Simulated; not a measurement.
# KCd4Si3, HSE06: a self-consistent calculation at fixed positions

Program: an electronic-structure code (development build), plane waves with its own PAW datasets. The cell is a known structure type with other elements put in, at an estimated volume. It was generated, and needn't be a real material.

## Input

Lengths are in Å, energies in eV and positions fractional. Keys for the starting density, mixing and convergence are left out.

```yaml
crystal:
  lattice:
    - [4.261443, 0.0, 0.0]
    - [-2.130722, 3.690521, 0.0]
    - [-2.130722, 1.230174, 11.727091]
  atoms:
    - { symbol: K, position: [0.5, 0.5, 0.5] }
    - { symbol: Cd, position: [0.08647, 0.91353, 0.25941] }
    - { symbol: Cd, position: [0.91353, 0.08647, 0.74059] }
    - { symbol: Cd, position: [0.30242, 0.69758, 0.90726] }
    - { symbol: Cd, position: [0.69758, 0.30242, 0.09274] }
    - { symbol: Si, position: [0.231, 0.769, 0.693] }
    - { symbol: Si, position: [0.769, 0.231, 0.307] }
    - { symbol: Si, position: [0.0, 0.0, 0.0] }
kpoints:
  mp_grid: { grid: [3, 3, 1], shift: [0, 0, 0] }
magnetization:
  spin_polarized: false
scf:
  occupations: { method: fermi_dirac }
hamiltonian:
  pseudopotentials: { kind: paw }
  xc: hse06
basis:
  ecutwfc: 420
```

## Result

The hybrid ran on the mesh above. Its free energy and density were then corrected to a 5×5×2 mesh, by adding the change that a PBE run showed between the two meshes.

- Free energy: -36477.2128 eV per cell, -4559.6516 eV per atom (its zero depends on the PAW datasets)
- Valence electrons: 101
- k-points at the start of the run: 4
- Spin: not polarised

Electrons near each atom are the smooth valence density's integral over a sphere (radii in Å: K 1.40, Cd 1.40, Si 1.40). The spheres may overlap, only waves up to 11 Å⁻¹ are summed, and the values aren't ionic charges.

| Atom | Electrons |
|---|---|
| K 1 | 7.87 |
| Cd 2 | 18.93 |
| Cd 3 | 18.93 |
| Cd 4 | 18.88 |
| Cd 5 | 18.88 |
| Si 6 | 3.35 |
| Si 7 | 3.35 |
| Si 8 | 3.25 |

Long-wave Fourier components of the smooth valence density, as its integral over the cell times exp(-iG·r), in electrons:

| h k l | d, Å | Re | Im |
|---|---|---|---|
| 0 0 1 | 11.727 | 22.6 | 0.00 |
| 0 0 2 | 5.864 | -15.5 | 0.00 |
| 0 0 3 | 3.909 | -0.81 | 0.00 |
| 0 1 0 | 3.670 | 12.3 | 0.00 |
| 1 0 0 | 3.670 | 12.3 | 0.00 |
| 1 -1 -1 | 3.670 | 12.3 | 0.00 |
| 0 1 1 | 3.612 | -5.51 | 0.00 |
| 1 0 -1 | 3.612 | -5.51 | 0.00 |
| 1 -1 0 | 3.612 | -5.55 | 0.00 |
| 0 1 -1 | 3.403 | 0.46 | 0.00 |
| 1 0 1 | 3.403 | 0.46 | 0.00 |
| 1 -1 -2 | 3.403 | 0.47 | 0.00 |
| 0 1 2 | 3.268 | -56.7 | 0.00 |
| 1 0 -2 | 3.268 | -56.7 | 0.00 |

This state isn't known to be the ground state.
